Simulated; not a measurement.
# Ni3Sb, PBE: a self-consistent calculation at fixed positions

Program: an electronic-structure code (development build), plane waves with its own PAW datasets. The cell is a known structure type with other elements put in, then strained and with its atoms displaced. It was generated, and needn't be a real material.

## Input

Lengths are in Å, energies in eV and positions fractional. Keys for the starting density, mixing and convergence are left out.

```yaml
crystal:
  lattice:
    - [0.072284, 3.099253, 3.088064]
    - [3.165827, 0.077581, 3.082766]
    - [3.150868, 3.078997, 0.09254]
  atoms:
    - { symbol: Ni, position: [0.516315, 0.49258, 0.607082] }
    - { symbol: Sb, position: [0.8812, 0.045917, 0.023721] }
    - { symbol: Ni, position: [0.147446, 0.207013, 0.367512] }
    - { symbol: Ni, position: [0.789037, 0.822472, 0.687265] }
kpoints:
  mp_grid: { grid: [5, 5, 5], shift: [0.5, 0.5, 0.5] }
magnetization:
  spin_polarized: false
scf:
  occupations: { method: fermi_dirac }
  lower_state_search: "off"
hamiltonian:
  pseudopotentials: { kind: paw }
  xc: pbe
basis:
  ecutwfc: 420
```

## Result

- Free energy: -24002.5544 eV per cell, -6000.6386 eV per atom (its zero depends on the PAW datasets)
- Energy extrapolated to zero smearing: -24002.4872 eV per cell
- Valence electrons: 69
- k-points at the start of the run: 63
- Spin: not polarised

Electrons near each atom are the smooth valence density's integral over a sphere (radii in Å: Ni 1.38, Sb 1.40). The spheres may overlap, only waves up to 11 Å⁻¹ are summed, and the values aren't ionic charges.

| Atom | Electrons |
|---|---|
| Ni 1 | 17.82 |
| Sb 2 | 13.43 |
| Ni 3 | 17.96 |
| Ni 4 | 17.91 |

Long-wave Fourier components of the smooth valence density, as its integral over the cell times exp(-iG·r), in electrons:

| h k l | d, Å | Re | Im |
|---|---|---|---|
| 1 1 1 | 3.638 | -8.36 | 13.4 |
| 1 0 0 | 3.527 | 5.15 | 10.8 |
| 0 1 0 | 3.517 | 5.33 | -4.50 |
| 0 0 1 | 3.494 | -17.0 | 10.3 |
| 0 1 1 | 3.121 | -6.73 | -4.90 |
| 1 0 1 | 3.049 | -10.1 | -5.35 |
| 1 1 0 | 3.037 | 2.93 | 1.17 |
| 1 2 1 | 2.208 | 33.7 | -9.94 |
| 1 1 2 | 2.201 | 29.0 | -15.1 |
| 2 1 1 | 2.187 | 27.9 | -0.37 |
| 1 -1 0 | 2.162 | 35.6 | 10.2 |
| 1 0 -1 | 2.147 | 24.2 | 15.2 |
| 0 1 -1 | 2.118 | 27.4 | 7.42 |
| 1 2 2 | 1.903 | 4.02 | 8.86 |

This state isn't known to be the ground state.
